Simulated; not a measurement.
# Ti8O15, PBE +U: a self-consistent calculation at fixed positions

Program: an electronic-structure code (development build), plane waves with its own PAW datasets. The cell is a crystal's, with a point defect. It was generated, and needn't be a real material.

## Input

Lengths are in Å, energies in eV and positions fractional. Keys for the starting density, mixing and convergence are left out.

```yaml
crystal:
  lattice:
    - [4.56293694, 4.56293694, 0.0]
    - [-4.56293694, 4.56293694, 0.0]
    - [0.0, 0.0, 5.88618865]
  atoms:
    - { symbol: Ti, position: [0.0, 0.0, 0.0] }
    - { symbol: Ti, position: [0.0, 0.0, 0.5], spin: 1.0 }
    - { symbol: Ti, position: [0.5, 0.5, 0.0] }
    - { symbol: Ti, position: [0.5, 0.5, 0.5] }
    - { symbol: Ti, position: [0.5, 0.0, 0.25] }
    - { symbol: Ti, position: [0.5, 0.0, 0.75] }
    - { symbol: Ti, position: [0.0, 0.5, 0.25] }
    - { symbol: Ti, position: [0.0, 0.5, 0.75] }
    - { symbol: O, position: [0.304, 0.0, 0.0] }
    - { symbol: O, position: [0.319301367, 0.0, 0.5] }
    - { symbol: O, position: [0.804, 0.5, 0.0] }
    - { symbol: O, position: [0.804, 0.5, 0.5] }
    - { symbol: O, position: [0.696, 0.0, 0.0] }
    - { symbol: O, position: [0.680698633, 0.0, 0.5] }
    - { symbol: O, position: [0.196, 0.5, 0.0] }
    - { symbol: O, position: [0.196, 0.5, 0.5] }
    - { symbol: O, position: [0.5, 0.696, 0.25] }
    - { symbol: O, position: [0.5, 0.696, 0.75] }
    - { symbol: O, position: [0.0, 0.205973697, 0.237278448] }
    - { symbol: O, position: [0.0, 0.205973697, 0.762721552] }
    - { symbol: O, position: [0.5, 0.304, 0.25] }
    - { symbol: O, position: [0.5, 0.304, 0.75] }
    - { symbol: O, position: [0.0, 0.794026303, 0.237278448] }
kpoints:
  mp_grid: { grid: [3, 3, 3], shift: [0.5, 0.5, 0.0] }
magnetization:
  spin_polarized: true
scf:
  occupations: { method: gaussian, width: 0.0566 }
hamiltonian:
  pseudopotentials: { kind: paw }
  xc: pbe
  hubbard:
    projectors: all-electron-ortho-atomic
    sites: [{ species: Ti, l: d, u_eff: 5.23 }]
basis:
  ecutwfc: 420
total_charge: 1
```

## Result

- Free energy: -28514.8084 eV per cell, -1239.7743 eV per atom (its zero depends on the PAW datasets)
- Energy extrapolated to zero smearing: -28514.8084 eV per cell
- Valence electrons: 185
- k-points at the start of the run: 10
- Spin: collinear
- Total spin moment of the cell: about 1.0 μB

Electrons near each atom are the smooth valence density's integral over a sphere (radii in Å: Ti 1.40, O 0.95). The spheres may overlap, only waves up to 11 Å⁻¹ are summed, and the values aren't ionic charges. The spin moments are the program's own, from other spheres that don't overlap.

| Atom | Electrons | Spin moment, μB |
|---|---|---|
| Ti 1 | 11.67 | 0.07 |
| Ti 2 | 11.07 | 0.52 |
| Ti 3 | 11.90 | 0.00 |
| Ti 4 | 11.90 | 0.00 |
| Ti 5 | 12.10 | 0.00 |
| Ti 6 | 12.13 | 0.00 |
| Ti 7 | 12.10 | 0.01 |
| Ti 8 | 11.75 | 0.03 |
| O 9 | 5.82 | 0.00 |
| O 10 | 5.84 | -0.01 |
| O 11 | 5.81 | 0.00 |
| O 12 | 5.81 | 0.00 |
| O 13 | 5.82 | 0.00 |
| O 14 | 5.84 | -0.01 |
| O 15 | 5.81 | 0.00 |
| O 16 | 5.81 | 0.00 |
| O 17 | 5.82 | 0.00 |
| O 18 | 5.82 | 0.00 |
| O 19 | 5.79 | 0.01 |
| O 20 | 5.78 | -0.03 |
| O 21 | 5.82 | 0.00 |
| O 22 | 5.82 | 0.00 |
| O 23 | 5.81 | -0.02 |

Long-wave Fourier components of the smooth valence density, as its integral over the cell times exp(-iG·r), in electrons:

| h k l | d, Å | Re | Im |
|---|---|---|---|
| 0 1 0 | 6.453 | -2.95 | -5.63 |
| 1 0 0 | 6.453 | -6.93 | 0.00 |
| 0 0 1 | 5.886 | 1.38 | -5.77 |
| 1 1 0 | 4.563 | -3.72 | -5.35 |
| 1 -1 0 | 4.563 | -3.72 | 5.35 |
| 0 1 1 | 4.349 | 5.63 | -1.90 |
| 0 1 -1 | 4.349 | -4.98 | 1.08 |
| 1 0 1 | 4.349 | 2.23 | -5.47 |
| 1 0 -1 | 4.349 | 2.23 | 5.47 |
| 1 1 1 | 3.606 | 6.14 | -1.78 |
| 1 1 -1 | 3.606 | -3.76 | 1.02 |
| 1 -1 1 | 3.606 | -3.76 | -1.02 |
| 1 -1 -1 | 3.606 | 6.14 | 1.78 |
| 0 2 0 | 3.227 | 70.6 | -2.56 |

This state isn't known to be the ground state.
